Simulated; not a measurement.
# Y4Pd4Pb2, r2SCAN: a self-consistent calculation at fixed positions

Program: an electronic-structure code (development build), plane waves with its own PAW datasets. The cell matches entry 1532869 of the Crystallography Open Database, at 0.985 times its volume per atom.

## Input

Lengths are in Å, energies in eV and positions fractional. Keys for the starting density, mixing and convergence are left out.

```yaml
crystal:
  lattice:
    - [7.686377, 0.0, 0.0]
    - [0.0, 7.686377, 0.0]
    - [0.0, 0.0, 3.658943]
  atoms:
    - { symbol: "Y", position: [0.1734, 0.6734, 0.5] }
    - { symbol: "Y", position: [0.3266, 0.1734, 0.5] }
    - { symbol: "Y", position: [0.8266, 0.3266, 0.5] }
    - { symbol: "Y", position: [0.6734, 0.8266, 0.5] }
    - { symbol: Pd, position: [0.3749, 0.8749, 0.0] }
    - { symbol: Pd, position: [0.1251, 0.3749, 0.0] }
    - { symbol: Pd, position: [0.6251, 0.1251, 0.0] }
    - { symbol: Pd, position: [0.8749, 0.6251, 0.0] }
    - { symbol: Pb, position: [0.0, 0.0, 0.0] }
    - { symbol: Pb, position: [0.5, 0.5, 0.0] }
kpoints:
  mp_grid: { grid: [3, 3, 5], shift: [0.5, 0.5, 0.0] }
magnetization:
  spin_polarized: false
scf:
  occupations: { method: gaussian, width: 0.0504 }
  lower_state_search: "off"
hamiltonian:
  pseudopotentials: { kind: paw }
  xc: r2scan
basis:
  ecutwfc: 500
```

## Result

- Free energy: -67232.3152 eV per cell, -6723.2315 eV per atom (its zero depends on the PAW datasets)
- Energy extrapolated to zero smearing: -67232.3057 eV per cell
- Valence electrons: 144
- k-points at the start of the run: 9
- Spin: not polarised

Electrons near each atom are the smooth valence density's integral over a sphere (radii in Å: Y 1.40, Pd 1.40, Pb 1.40). The spheres may overlap, only waves up to 11 Å⁻¹ are summed, and the values aren't ionic charges.

| Atom | Electrons |
|---|---|
| Y 1 | 8.90 |
| Y 2 | 8.90 |
| Y 3 | 8.90 |
| Y 4 | 8.90 |
| Pd 5 | 17.47 |
| Pd 6 | 17.47 |
| Pd 7 | 17.47 |
| Pd 8 | 17.47 |
| Pb 9 | 12.16 |
| Pb 10 | 12.16 |

Long-wave Fourier components of the smooth valence density, as its integral over the cell times exp(-iG·r), in electrons:

| h k l | d, Å | Re | Im |
|---|---|---|---|
| 1 1 0 | 5.435 | -15.9 | 0.00 |
| 1 -1 0 | 5.435 | -15.9 | 0.00 |
| 0 2 0 | 3.843 | 3.44 | 0.00 |
| 2 0 0 | 3.843 | 3.44 | 0.00 |
| 0 0 1 | 3.659 | 46.2 | 0.00 |
| 1 2 0 | 3.438 | 18.9 | 0.00 |
| 1 -2 0 | 3.438 | -18.9 | 0.00 |
| 2 1 0 | 3.438 | -18.9 | 0.00 |
| 2 -1 0 | 3.438 | 18.9 | 0.00 |
| 1 1 1 | 3.035 | -3.83 | 0.00 |
| 1 1 -1 | 3.035 | -3.83 | 0.00 |
| 1 -1 1 | 3.035 | -3.83 | 0.00 |
| 1 -1 -1 | 3.035 | -3.83 | 0.00 |
| 2 2 0 | 2.717 | 19.5 | 0.00 |

This state isn't known to be the ground state.
